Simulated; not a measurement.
# KI, PBE: a self-consistent calculation at fixed positions

Program: an electronic-structure code (development build), plane waves with its own PAW datasets. The cell is a known structure type with other elements put in, at an estimated volume. It was generated, and needn't be a real material.

## Input

Lengths are in Å, energies in eV and positions fractional. Keys for the starting density, mixing and convergence are left out.

```yaml
crystal:
  lattice:
    - [4.433541, 0.0, 0.0]
    - [0.0, 4.433541, 0.0]
    - [0.0, 0.0, 4.433541]
  atoms:
    - { symbol: K, position: [0.0, 0.0, 0.0] }
    - { symbol: I, position: [0.5, 0.5, 0.5] }
kpoints:
  mp_grid: { grid: [4, 4, 4], shift: [0.5, 0.5, 0.5] }
magnetization:
  spin_polarized: false
scf:
  occupations: { method: fermi_dirac }
  lower_state_search: "off"
hamiltonian:
  pseudopotentials: { kind: paw }
  xc: pbe
basis:
  ecutwfc: 420
```

## Result

- Free energy: -9053.5524 eV per cell, -4526.7762 eV per atom (its zero depends on the PAW datasets)
- Energy extrapolated to zero smearing: -9053.5524 eV per cell
- Valence electrons: 26
- k-points at the start of the run: 4
- Spin: not polarised

Electrons near each atom are the smooth valence density's integral over a sphere (radii in Å: K 1.40, I 1.40). The spheres may overlap, only waves up to 11 Å⁻¹ are summed, and the values aren't ionic charges.

| Atom | Electrons |
|---|---|
| K 1 | 7.79 |
| I 2 | 15.12 |

Long-wave Fourier components of the smooth valence density, as its integral over the cell times exp(-iG·r), in electrons:

| h k l | d, Å | Re | Im |
|---|---|---|---|
| 0 0 1 | 4.434 | -6.71 | 0.00 |
| 0 1 0 | 4.434 | -6.71 | 0.00 |
| 1 0 0 | 4.434 | -6.71 | 0.00 |
| 0 1 1 | 3.135 | 15.7 | 0.00 |
| 0 1 -1 | 3.135 | 15.7 | 0.00 |
| 1 0 1 | 3.135 | 15.7 | 0.00 |
| 1 0 -1 | 3.135 | 15.7 | 0.00 |
| 1 1 0 | 3.135 | 15.7 | 0.00 |
| 1 -1 0 | 3.135 | 15.7 | 0.00 |
| 1 1 1 | 2.560 | -4.31 | 0.00 |
| 1 1 -1 | 2.560 | -4.31 | 0.00 |
| 1 -1 1 | 2.560 | -4.31 | 0.00 |
| 1 -1 -1 | 2.560 | -4.31 | 0.00 |
| 0 0 2 | 2.217 | 10.8 | 0.00 |

This state isn't known to be the ground state.
